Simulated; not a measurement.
# O10La3Re2, PBE: a self-consistent calculation at fixed positions

Program: an electronic-structure code (development build), plane waves with its own PAW datasets. The cell matches entry 1530887 of the Crystallography Open Database, at 0.995 times its volume per atom.

## Input

Lengths are in Å, energies in eV and positions fractional. Keys for the starting density, mixing and convergence are left out.

```yaml
crystal:
  lattice:
    - [3.943515, 3.926046, 0.0]
    - [3.943515, -3.926046, 0.0]
    - [3.050956, 0.0, -6.413739]
  atoms:
    - { symbol: O, position: [0.6754, 0.6754, 0.5267] }
    - { symbol: O, position: [0.3246, 0.3246, 0.4733] }
    - { symbol: O, position: [0.9037, 0.9037, 0.7189] }
    - { symbol: O, position: [0.0963, 0.0963, 0.2811] }
    - { symbol: La, position: [0.25651, 0.74349, 0.5] }
    - { symbol: La, position: [0.74349, 0.25651, 0.5] }
    - { symbol: O, position: [0.4013, 0.8717, 0.7878] }
    - { symbol: O, position: [0.1283, 0.5987, 0.2122] }
    - { symbol: O, position: [0.5987, 0.1283, 0.2122] }
    - { symbol: O, position: [0.8717, 0.4013, 0.7878] }
    - { symbol: La, position: [0.0, 0.0, 0.0] }
    - { symbol: Re, position: [0.63546, 0.63546, 0.82572] }
    - { symbol: Re, position: [0.36454, 0.36454, 0.17428] }
    - { symbol: O, position: [0.6455, 0.6455, 0.0978] }
    - { symbol: O, position: [0.3545, 0.3545, 0.9022] }
kpoints:
  mp_grid: { grid: [4, 4, 3], shift: [0.5, 0.5, 0.5] }
magnetization:
  spin_polarized: false
scf:
  occupations: { method: fermi_dirac }
  lower_state_search: "off"
hamiltonian:
  pseudopotentials: { kind: paw }
  xc: pbe
basis:
  ecutwfc: 420
```

## Result

- Free energy: -46175.2619 eV per cell, -3078.3508 eV per atom (its zero depends on the PAW datasets)
- Energy extrapolated to zero smearing: -46175.1996 eV per cell
- Valence electrons: 123
- k-points at the start of the run: 16
- Spin: not polarised

Electrons near each atom are the smooth valence density's integral over a sphere (radii in Å: O 0.95, La 1.40, Re 1.40). The spheres may overlap, only waves up to 11 Å⁻¹ are summed, and the values aren't ionic charges.

| Atom | Electrons |
|---|---|
| O 1 | 5.72 |
| O 2 | 5.72 |
| O 3 | 5.80 |
| O 4 | 5.80 |
| La 5 | 8.20 |
| La 6 | 8.20 |
| O 7 | 5.74 |
| O 8 | 5.74 |
| O 9 | 5.74 |
| O 10 | 5.74 |
| La 11 | 8.17 |
| Re 12 | 14.81 |
| Re 13 | 14.81 |
| O 14 | 5.73 |
| O 15 | 5.73 |

Long-wave Fourier components of the smooth valence density, as its integral over the cell times exp(-iG·r), in electrons:

| h k l | d, Å | Re | Im |
|---|---|---|---|
| 0 0 1 | 6.414 | 4.31 | 0.00 |
| 0 1 0 | 5.275 | -12.7 | 0.00 |
| 1 0 0 | 5.275 | -12.7 | 0.00 |
| 0 1 1 | 4.913 | -21.3 | 0.00 |
| 1 0 1 | 4.913 | -21.3 | 0.00 |
| 1 -1 0 | 3.926 | 25.1 | 0.00 |
| 1 1 1 | 3.906 | 19.2 | 0.00 |
| 1 1 0 | 3.561 | 5.53 | 0.00 |
| 0 1 -1 | 3.557 | 13.8 | 0.00 |
| 1 0 -1 | 3.557 | 13.8 | 0.00 |
| 1 -1 1 | 3.349 | 14.4 | 0.00 |
| 1 -1 -1 | 3.349 | 14.4 | 0.00 |
| 0 1 2 | 3.235 | -0.86 | 0.00 |
| 1 0 2 | 3.235 | -0.86 | 0.00 |

This state isn't known to be the ground state.
